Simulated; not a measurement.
# PdI2Cs2Br4, a composed functional: a self-consistent calculation at fixed positions

Program: an electronic-structure code (development build), plane waves with its own PAW datasets. The cell is strained, with displaced atoms. It was generated, and needn't be a real material.

## Input

Lengths are in Å, energies in eV and positions fractional. Keys for the starting density, mixing and convergence are left out.

```yaml
crystal:
  lattice:
    - [-4.207413, 4.167655, 4.452021]
    - [4.250269, -4.103364, 4.431991]
    - [4.263336, 4.159287, -4.391945]
  atoms:
    - { symbol: Pd, position: [0.000195, 0.030401, 0.99159] }
    - { symbol: I, position: [0.323346, 0.336299, 0.979036] }
    - { symbol: I, position: [0.645673, 0.666521, 0.996926] }
    - { symbol: Cs, position: [0.747197, 0.229608, 0.499279] }
    - { symbol: Cs, position: [0.200897, 0.703465, 0.466506] }
    - { symbol: Br, position: [0.212685, 0.196769, 0.406976] }
    - { symbol: Br, position: [0.199592, 0.789313, 0.999919] }
    - { symbol: Br, position: [0.800921, 0.794272, 0.587841] }
    - { symbol: Br, position: [0.812775, 0.190718, 0.007704] }
kpoints:
  mp_grid: { grid: [3, 3, 3], shift: [0.0, 0.5, 0.0] }
magnetization:
  spin_polarized: false
scf:
  occupations: { method: fermi_dirac }
  lower_state_search: "off"
hamiltonian:
  pseudopotentials: { kind: paw }
  xc: { exchange: r2scan, correlation: pbesol }
basis:
  ecutwfc: 500
```

## Result

- Free energy: -44666.7039 eV per cell, -4962.9671 eV per atom (its zero depends on the PAW datasets)
- Energy extrapolated to zero smearing: -44666.7034 eV per cell
- Valence electrons: 98
- k-points at the start of the run: 14
- Spin: not polarised

Electrons near each atom are the smooth valence density's integral over a sphere (radii in Å: Pd 1.40, I 1.40, Cs 1.40, Br 1.40). The spheres may overlap, only waves up to 11 Å⁻¹ are summed, and the values aren't ionic charges.

| Atom | Electrons |
|---|---|
| Pd 1 | 17.62 |
| I 2 | 15.04 |
| I 3 | 15.03 |
| Cs 4 | 6.69 |
| Cs 5 | 6.69 |
| Br 6 | 6.13 |
| Br 7 | 6.12 |
| Br 8 | 6.16 |
| Br 9 | 6.57 |

Long-wave Fourier components of the smooth valence density, as its integral over the cell times exp(-iG·r), in electrons:

| h k l | d, Å | Re | Im |
|---|---|---|---|
| 0 1 0 | 6.175 | 6.57 | -2.72 |
| 1 0 0 | 6.119 | 9.43 | -1.57 |
| 1 0 -1 | 6.117 | 5.41 | -1.56 |
| 0 1 -1 | 6.032 | 5.56 | -2.03 |
| 0 0 1 | 5.992 | 33.8 | 1.22 |
| 1 -1 0 | 5.913 | 34.0 | 6.76 |
| 1 1 -1 | 4.441 | 12.0 | -6.26 |
| 1 -1 -1 | 4.256 | 34.3 | 2.37 |
| 1 -1 1 | 4.163 | 33.3 | 9.73 |
| 1 1 0 | 3.597 | 10.7 | -0.30 |
| 2 0 -1 | 3.558 | 13.3 | -0.50 |
| 0 2 -1 | 3.545 | 10.8 | -2.71 |
| 1 1 -2 | 3.540 | 13.0 | -1.22 |
| 0 1 1 | 3.521 | 0.04 | -2.21 |

This state isn't known to be the ground state.
